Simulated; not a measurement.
# Y2C4DyH2, a composed functional: a self-consistent calculation at fixed positions

Program: an electronic-structure code (development build), plane waves with its own PAW datasets. The cell is a stack of two films. It was generated, and needn't be a real material.

## Input

Lengths are in Å, energies in eV and positions fractional. Keys for the starting density, mixing and convergence are left out.

```yaml
crystal:
  lattice:
    - [3.846667, -0.000575, -0.009947]
    - [1.749435, 3.190389, -0.003014]
    - [-0.0268, 0.004867, 10.478338]
  atoms:
    - { symbol: "Y", position: [0.96721, 0.492894, 0.26618] }
    - { symbol: "Y", position: [0.483596, 0.246414, 0.582806] }
    - { symbol: C, position: [0.860048, 0.059521, 0.065508] }
    - { symbol: C, position: [0.365971, 0.808043, 0.390268] }
    - { symbol: C, position: [0.545925, 0.20907, 0.127428] }
    - { symbol: C, position: [0.067062, 0.957141, 0.454218] }
    - { symbol: Dy, position: [0.089133, 0.643331, 0.808667] }
    - { symbol: H, position: [0.427849, 0.988167, 0.876029] }
    - { symbol: H, position: [0.759068, 0.312186, 0.744807] }
kpoints:
  mp_grid: { grid: [5, 6, 2], shift: [0.0, 0.0, 0.5] }
magnetization:
  spin_polarized: false
scf:
  occupations: { method: cold, width: 0.0126 }
  lower_state_search: "off"
hamiltonian:
  pseudopotentials: { kind: paw }
  xc: { exchange: { rpw86: 0.5, rpbe: 0.5 }, correlation: pbe }
basis:
  ecutwfc: 420
```

## Result

- Free energy: -19427.2366 eV per cell, -2158.5818 eV per atom (its zero depends on the PAW datasets)
- Energy extrapolated to zero smearing: -19427.2364 eV per cell
- Valence electrons: 60
- k-points at the start of the run: 30
- Spin: not polarised

Electrons near each atom are the smooth valence density's integral over a sphere (radii in Å: Y 1.40, C 1.06, Dy 1.40, H 0.66). The spheres may overlap, only waves up to 11 Å⁻¹ are summed, and the values aren't ionic charges.

| Atom | Electrons |
|---|---|
| Y 1 | 8.87 |
| Y 2 | 9.04 |
| C 3 | 4.16 |
| C 4 | 4.48 |
| C 5 | 4.28 |
| C 6 | 4.46 |
| Dy 7 | 17.93 |
| H 8 | 0.66 |
| H 9 | 0.71 |

Long-wave Fourier components of the smooth valence density, as its integral over the cell times exp(-iG·r), in electrons:

| h k l | d, Å | Re | Im |
|---|---|---|---|
| 0 0 1 | 10.478 | -2.72 | 6.54 |
| 0 0 2 | 5.239 | -11.4 | 5.80 |
| 0 0 3 | 3.493 | -12.7 | -3.56 |
| 1 0 0 | 3.373 | 10.4 | -6.47 |
| 1 0 -1 | 3.216 | -0.56 | -1.19 |
| 1 1 0 | 3.214 | -1.55 | 17.7 |
| 1 0 1 | 3.206 | 13.9 | 5.51 |
| 0 1 0 | 3.191 | -6.69 | 3.53 |
| 1 1 -1 | 3.076 | 13.5 | 3.09 |
| 1 1 1 | 3.070 | -15.7 | 6.07 |
| 0 1 1 | 3.053 | -8.94 | -0.74 |
| 0 1 -1 | 3.051 | 4.46 | 7.80 |
| 1 0 -2 | 2.843 | -20.2 | -9.16 |
| 1 0 2 | 2.830 | -4.21 | 15.1 |

This state isn't known to be the ground state.
